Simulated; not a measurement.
# Sr4Pt4Al2, HSE06: a self-consistent calculation at fixed positions

Program: an electronic-structure code (development build), plane waves with its own PAW datasets. The cell is a known structure type with other elements put in, then strained and with its atoms displaced. It was generated, and needn't be a real material.

## Input

Lengths are in Å, energies in eV and positions fractional. Keys for the starting density, mixing and convergence are left out.

```yaml
crystal:
  lattice:
    - [-5.256799, 0.07512, 3.014546]
    - [5.373383, -0.11104, 3.215443]
    - [-0.080977, 8.306346, 3.068688]
  atoms:
    - { symbol: Sr, position: [0.323102, 0.673083, 0.084789] }
    - { symbol: Sr, position: [0.76036, 0.408118, 0.886257] }
    - { symbol: Sr, position: [0.426016, 0.573821, 0.573588] }
    - { symbol: Sr, position: [0.141217, 0.991075, 0.391687] }
    - { symbol: Pt, position: [0.752659, 0.043493, 0.258351] }
    - { symbol: Pt, position: [0.293217, 0.947249, 0.746251] }
    - { symbol: Pt, position: [0.853117, 0.986728, 0.738387] }
    - { symbol: Pt, position: [0.668806, 0.527588, 0.2791] }
    - { symbol: Al, position: [0.971977, 0.961552, 0.997608] }
    - { symbol: Al, position: [0.767458, 0.246207, 0.508635] }
kpoints:
  mp_grid: { grid: [2, 2, 1], shift: [0, 0, 0] }
magnetization:
  spin_polarized: false
scf:
  occupations: { method: fermi_dirac, width: 0.0789 }
hamiltonian:
  pseudopotentials: { kind: paw }
  xc: hse06
basis:
  ecutwfc: 420
```

## Result

The hybrid ran on the mesh above. Its free energy and density were then corrected to a 4×4×2 mesh, by adding the change that a PBE run showed between the two meshes.

- Free energy: -65371.0938 eV per cell, -6537.1094 eV per atom (its zero depends on the PAW datasets)
- Valence electrons: 118
- k-points at the start of the run: 4
- Spin: not polarised

Electrons near each atom are the smooth valence density's integral over a sphere (radii in Å: Sr 1.40, Pt 1.40, Al 1.40). The spheres may overlap, only waves up to 11 Å⁻¹ are summed, and the values aren't ionic charges.

| Atom | Electrons |
|---|---|
| Sr 1 | 7.99 |
| Sr 2 | 7.98 |
| Sr 3 | 8.05 |
| Sr 4 | 8.04 |
| Pt 5 | 16.91 |
| Pt 6 | 16.91 |
| Pt 7 | 16.94 |
| Pt 8 | 16.89 |
| Al 9 | 2.00 |
| Al 10 | 1.93 |

Long-wave Fourier components of the smooth valence density, as its integral over the cell times exp(-iG·r), in electrons:

| h k l | d, Å | Re | Im |
|---|---|---|---|
| 0 0 1 | 8.320 | -6.12 | 0.11 |
| 1 -1 0 | 5.310 | 7.38 | 1.91 |
| 0 1 0 | 5.230 | 22.4 | 9.61 |
| 0 1 1 | 5.148 | -8.17 | 20.9 |
| 1 0 1 | 5.050 | 22.5 | 10.3 |
| 1 0 0 | 5.026 | -4.81 | 19.6 |
| 1 -1 1 | 4.547 | -7.66 | -4.82 |
| 1 -1 -1 | 4.409 | -16.5 | 5.82 |
| 0 0 2 | 4.160 | -42.5 | 5.55 |
| 0 1 -1 | 3.944 | -1.54 | -17.7 |
| 1 0 2 | 3.842 | -13.5 | -17.4 |
| 0 1 2 | 3.841 | -19.6 | 0.72 |
| 1 0 -1 | 3.811 | -16.9 | -5.70 |
| 1 -1 2 | 3.330 | 13.6 | 3.02 |

This state isn't known to be the ground state.
